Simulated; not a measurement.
# Cd4As3, PBEsol: a self-consistent calculation at fixed positions

Program: an electronic-structure code (development build), plane waves with its own PAW datasets. The cell is a crystal's, with a point defect. It was generated, and needn't be a real material.

## Input

Lengths are in Å, energies in eV and positions fractional. Keys for the starting density, mixing and convergence are left out.

```yaml
crystal:
  lattice:
    - [4.461238, -0.025426, 0.042669]
    - [-0.025426, 4.550801, -0.091639]
    - [0.102304, -0.219717, 10.908649]
  atoms:
    - { symbol: Cd, position: [0.975577, 0.528314, 0.182203] }
    - { symbol: Cd, position: [0.489802, 0.0004, 0.155859] }
    - { symbol: Cd, position: [0.011776, 0.492856, 0.846069] }
    - { symbol: Cd, position: [0.493906, 0.974898, 0.840605] }
    - { symbol: As, position: [0.480949, 0.513137, 0.292554] }
    - { symbol: As, position: [0.505708, 0.498703, 0.702938] }
    - { symbol: As, position: [0.999073, 0.984957, 0.987644] }
kpoints:
  mp_grid: { grid: [4, 4, 2], shift: [0.0, 0.0, 0.0] }
magnetization:
  spin_polarized: false
scf:
  occupations: { method: methfessel_paxton, width: 0.1097 }
  lower_state_search: "off"
hamiltonian:
  pseudopotentials: { kind: paw }
  xc: pbesol
basis:
  ecutwfc: 420
```

## Result

- Free energy: -47174.0719 eV per cell, -6739.1531 eV per atom (its zero depends on the PAW datasets)
- Energy extrapolated to zero smearing: -47174.0719 eV per cell
- Valence electrons: 125
- k-points at the start of the run: 20
- Spin: not polarised

Electrons near each atom are the smooth valence density's integral over a sphere (radii in Å: Cd 1.40, As 1.40). The spheres may overlap, only waves up to 11 Å⁻¹ are summed, and the values aren't ionic charges.

| Atom | Electrons |
|---|---|
| Cd 1 | 18.80 |
| Cd 2 | 18.73 |
| Cd 3 | 18.78 |
| Cd 4 | 18.78 |
| As 5 | 14.02 |
| As 6 | 13.88 |
| As 7 | 14.04 |

Long-wave Fourier components of the smooth valence density, as its integral over the cell times exp(-iG·r), in electrons:

| h k l | d, Å | Re | Im |
|---|---|---|---|
| 0 0 1 | 10.901 | 46.4 | -0.43 |
| 0 0 2 | 5.450 | -40.7 | 4.25 |
| 0 1 0 | 4.548 | -12.4 | 6.81 |
| 1 0 0 | 4.460 | -12.5 | -1.34 |
| 0 1 -1 | 4.258 | 18.5 | 0.79 |
| 1 0 1 | 4.155 | 17.6 | -0.71 |
| 0 1 1 | 4.139 | 22.2 | 5.17 |
| 1 0 -1 | 4.101 | 15.4 | 0.22 |
| 0 0 3 | 3.634 | -31.0 | 10.3 |
| 0 1 -2 | 3.563 | 33.2 | -1.08 |
| 1 0 2 | 3.484 | 29.6 | 5.63 |
| 0 1 2 | 3.425 | 32.0 | -3.13 |
| 1 0 -2 | 3.421 | 22.9 | -4.84 |
| 1 -1 0 | 3.202 | -23.8 | -1.44 |

This state isn't known to be the ground state.
